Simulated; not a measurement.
# O5Cu2SbBi, PBE: a self-consistent calculation at fixed positions

Program: an electronic-structure code (development build), plane waves with its own PAW datasets. The cell is a crystal's, with a point defect. It was generated, and needn't be a real material.

## Input

Lengths are in Å, energies in eV and positions fractional. Keys for the starting density, mixing and convergence are left out.

```yaml
crystal:
  lattice:
    - [5.381595, 0.097832, -0.032467]
    - [2.761183, 4.824422, -0.123681]
    - [2.677929, 1.533424, 4.497036]
  atoms:
    - { symbol: O, position: [0.201186, 0.31778, 0.736521] }
    - { symbol: O, position: [0.273468, 0.72325, 0.227913] }
    - { symbol: O, position: [0.748675, 0.727956, 0.247958] }
    - { symbol: O, position: [0.268862, 0.784165, 0.673509] }
    - { symbol: O, position: [0.720946, 0.244933, 0.763819] }
    - { symbol: Cu, position: [0.264477, 0.24827, 0.275169] }
    - { symbol: Cu, position: [0.729083, 0.745682, 0.742276] }
    - { symbol: Sb, position: [0.497959, 0.510652, 0.482575] }
    - { symbol: Bi, position: [0.981735, 0.008272, 0.98363] }
kpoints:
  mp_grid: { grid: [4, 4, 4], shift: [0.0, 0.0, 0.0] }
magnetization:
  spin_polarized: false
scf:
  occupations: { method: fermi_dirac }
  lower_state_search: "off"
hamiltonian:
  pseudopotentials: { kind: paw }
  xc: pbe
basis:
  ecutwfc: 420
```

## Result

- Free energy: -34956.9239 eV per cell, -3884.1027 eV per atom (its zero depends on the PAW datasets)
- Energy extrapolated to zero smearing: -34956.9110 eV per cell
- Valence electrons: 98
- k-points at the start of the run: 36
- Spin: not polarised

Electrons near each atom are the smooth valence density's integral over a sphere (radii in Å: O 0.95, Cu 1.40, Sb 1.40, Bi 1.40). The spheres may overlap, only waves up to 11 Å⁻¹ are summed, and the values aren't ionic charges.

| Atom | Electrons |
|---|---|
| O 1 | 5.71 |
| O 2 | 5.80 |
| O 3 | 5.82 |
| O 4 | 5.88 |
| O 5 | 5.87 |
| Cu 6 | 17.95 |
| Cu 7 | 17.94 |
| Sb 8 | 14.58 |
| Bi 9 | 13.48 |

Long-wave Fourier components of the smooth valence density, as its integral over the cell times exp(-iG·r), in electrons:

| h k l | d, Å | Re | Im |
|---|---|---|---|
| 0 1 0 | 4.568 | -3.31 | 5.77 |
| 0 0 1 | 4.545 | -5.57 | 4.76 |
| 1 1 1 | 4.440 | 5.07 | 6.16 |
| 1 0 0 | 4.363 | -5.08 | -4.03 |
| 1 1 0 | 3.963 | -6.73 | -1.82 |
| 1 0 1 | 3.845 | -7.01 | 7.85 |
| 0 1 1 | 3.827 | 3.11 | 0.99 |
| 0 1 -1 | 2.835 | 30.3 | -2.34 |
| 1 2 1 | 2.777 | 38.8 | 3.74 |
| 1 0 -1 | 2.729 | 39.2 | 2.86 |
| 1 1 2 | 2.726 | 37.7 | -1.76 |
| 1 -1 0 | 2.699 | 37.4 | 4.34 |
| 2 1 1 | 2.690 | 28.7 | -0.46 |
| 1 2 0 | 2.420 | 7.51 | 3.97 |

This state isn't known to be the ground state.
